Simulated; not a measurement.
# O4Ni2, r2SCAN with spin-orbit coupling: a self-consistent calculation at fixed positions

Program: an electronic-structure code (development build), plane waves with its own PAW datasets. The cell is a known structure type with other elements put in, at an estimated volume. It was generated, and needn't be a real material.

## Input

Lengths are in Å, energies in eV and positions fractional. Keys for the starting density, mixing and convergence are left out.

```yaml
crystal:
  lattice:
    - [4.588079, 0.0, 0.0]
    - [0.0, 4.588079, 0.0]
    - [0.0, 0.0, 2.663136]
  atoms:
    - { symbol: O, position: [0.3018, 0.3018, 0.0] }
    - { symbol: O, position: [0.1982, 0.8018, 0.5] }
    - { symbol: O, position: [0.6982, 0.6982, 0.0] }
    - { symbol: O, position: [0.8018, 0.1982, 0.5] }
    - { symbol: Ni, position: [0.0, 0.0, 0.0], spin: 2, spin_axis: [-0.79405, 0.31009, 0.52281] }
    - { symbol: Ni, position: [0.5, 0.5, 0.5], spin: 2, spin_axis: [-0.79405, 0.31009, 0.52281] }
kpoints:
  mp_grid: { grid: [4, 4, 7], shift: [0.5, 0.5, 0.0] }
magnetization:
  noncollinear: true
  spin_orbit: true
scf:
  occupations: { method: fermi_dirac, width: 0.0135 }
hamiltonian:
  pseudopotentials: { kind: paw_fr }
  xc: r2scan
basis:
  ecutwfc: 500
```

## Result

- Free energy: -13955.2823 eV per cell, -2325.8804 eV per atom (its zero depends on the PAW datasets)
- Energy extrapolated to zero smearing: -13955.2810 eV per cell
- Valence electrons: 60
- k-points at the start of the run: 56
- Spin: spinor wavefunctions
- Total spin moment of the cell: about (-2.2, 0.8, 1.4) μB

Electrons near each atom are the smooth valence density's integral over a sphere (radii in Å: O 0.95, Ni 1.38). The spheres may overlap, only waves up to 11 Å⁻¹ are summed, and the values aren't ionic charges. The spin moments are the program's own, under a smooth weight round each atom that overlaps its neighbours', so an atom can show some of a neighbour's spin and they needn't add up to the total.

| Atom | Electrons | Spin moment (x, y, z), μB |
|---|---|---|
| O 1 | 5.62 | -0.29, 0.11, 0.19 |
| O 2 | 5.62 | -0.29, 0.11, 0.19 |
| O 3 | 5.62 | -0.29, 0.11, 0.19 |
| O 4 | 5.62 | -0.29, 0.11, 0.19 |
| Ni 5 | 18.92 | -0.70, 0.27, 0.46 |
| Ni 6 | 18.92 | -0.70, 0.27, 0.46 |

Long-wave Fourier components of the smooth valence density, as the integral over the cell of the density times exp(-iG·r), in electrons:

| h k l | d, Å | Re | Im |
|---|---|---|---|
| 1 1 0 | 3.244 | 29.4 | 0.00 |
| 1 -1 0 | 3.244 | 29.4 | 0.00 |
| 0 1 1 | 2.303 | 18.5 | 0.00 |
| 0 1 -1 | 2.303 | 18.5 | 0.00 |
| 1 0 1 | 2.303 | 18.5 | 0.00 |
| 1 0 -1 | 2.303 | 18.5 | 0.00 |
| 0 2 0 | 2.294 | 11.9 | 0.00 |
| 2 0 0 | 2.294 | 11.9 | 0.00 |
| 1 1 1 | 2.058 | -11.1 | 0.00 |
| 1 1 -1 | 2.058 | -11.1 | 0.00 |
| 1 -1 1 | 2.058 | 11.1 | 0.00 |
| 1 -1 -1 | 2.058 | 11.1 | 0.00 |
| 1 2 0 | 2.052 | 7.15 | 0.00 |
| 1 -2 0 | 2.052 | -7.15 | 0.00 |

This state isn't known to be the ground state.
